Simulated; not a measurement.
# PbTiO3, PBEsol: a self-consistent calculation at fixed positions

Program: an electronic-structure code (development build), plane waves with its own PAW datasets. The cell matches entry 2107523 of the Crystallography Open Database, at 0.975 times its volume per atom.

## Input

Lengths are in Å, energies in eV and positions fractional. Keys for the starting density, mixing and convergence are left out.

```yaml
crystal:
  lattice:
    - [3.87822017, 0.0, 0.0]
    - [0.0, 3.87822017, 0.0]
    - [0.0, 0.0, 4.08900054]
  atoms:
    - { symbol: Pb, position: [0.0, 0.0, 0.0] }
    - { symbol: Ti, position: [0.5, 0.5, 0.5347] }
    - { symbol: O, position: [0.5, 0.5, 0.102] }
    - { symbol: O, position: [0.5, 0.0, 0.605] }
    - { symbol: O, position: [0.0, 0.5, 0.605] }
kpoints:
  mp_grid: { grid: [5, 5, 5], shift: [0.0, 0.0, 0.5] }
magnetization:
  spin_polarized: false
scf:
  occupations: { method: fermi_dirac }
  lower_state_search: "off"
hamiltonian:
  pseudopotentials: { kind: paw }
  xc: pbesol
basis:
  ecutwfc: 420
```

## Result

- Free energy: -15915.5812 eV per cell, -3183.1162 eV per atom (its zero depends on the PAW datasets)
- Energy extrapolated to zero smearing: -15915.5812 eV per cell
- Valence electrons: 44
- k-points at the start of the run: 18
- Spin: not polarised

Electrons near each atom are the smooth valence density's integral over a sphere (radii in Å: Pb 1.40, Ti 1.40, O 0.95). The spheres may overlap, only waves up to 11 Å⁻¹ are summed, and the values aren't ionic charges.

| Atom | Electrons |
|---|---|
| Pb 1 | 11.85 |
| Ti 2 | 12.17 |
| O 3 | 5.69 |
| O 4 | 5.70 |
| O 5 | 5.70 |

Long-wave Fourier components of the smooth valence density, as its integral over the cell times exp(-iG·r), in electrons:

| h k l | d, Å | Re | Im |
|---|---|---|---|
| 0 0 1 | 4.089 | -3.01 | 5.08 |
| 0 1 0 | 3.878 | -4.33 | 0.00 |
| 1 0 0 | 3.878 | -4.33 | 0.00 |
| 0 1 1 | 2.814 | 10.2 | 1.09 |
| 0 1 -1 | 2.814 | 10.2 | -1.09 |
| 1 0 1 | 2.814 | 10.2 | 1.09 |
| 1 0 -1 | 2.814 | 10.2 | -1.09 |
| 1 1 0 | 2.742 | 9.20 | 0.00 |
| 1 -1 0 | 2.742 | 9.20 | 0.00 |
| 1 1 1 | 2.277 | 8.31 | -5.32 |
| 1 1 -1 | 2.277 | 8.31 | 5.32 |
| 1 -1 1 | 2.277 | 8.31 | -5.32 |
| 1 -1 -1 | 2.277 | 8.31 | 5.32 |
| 0 0 2 | 2.045 | 11.3 | -11.1 |

This state isn't known to be the ground state.
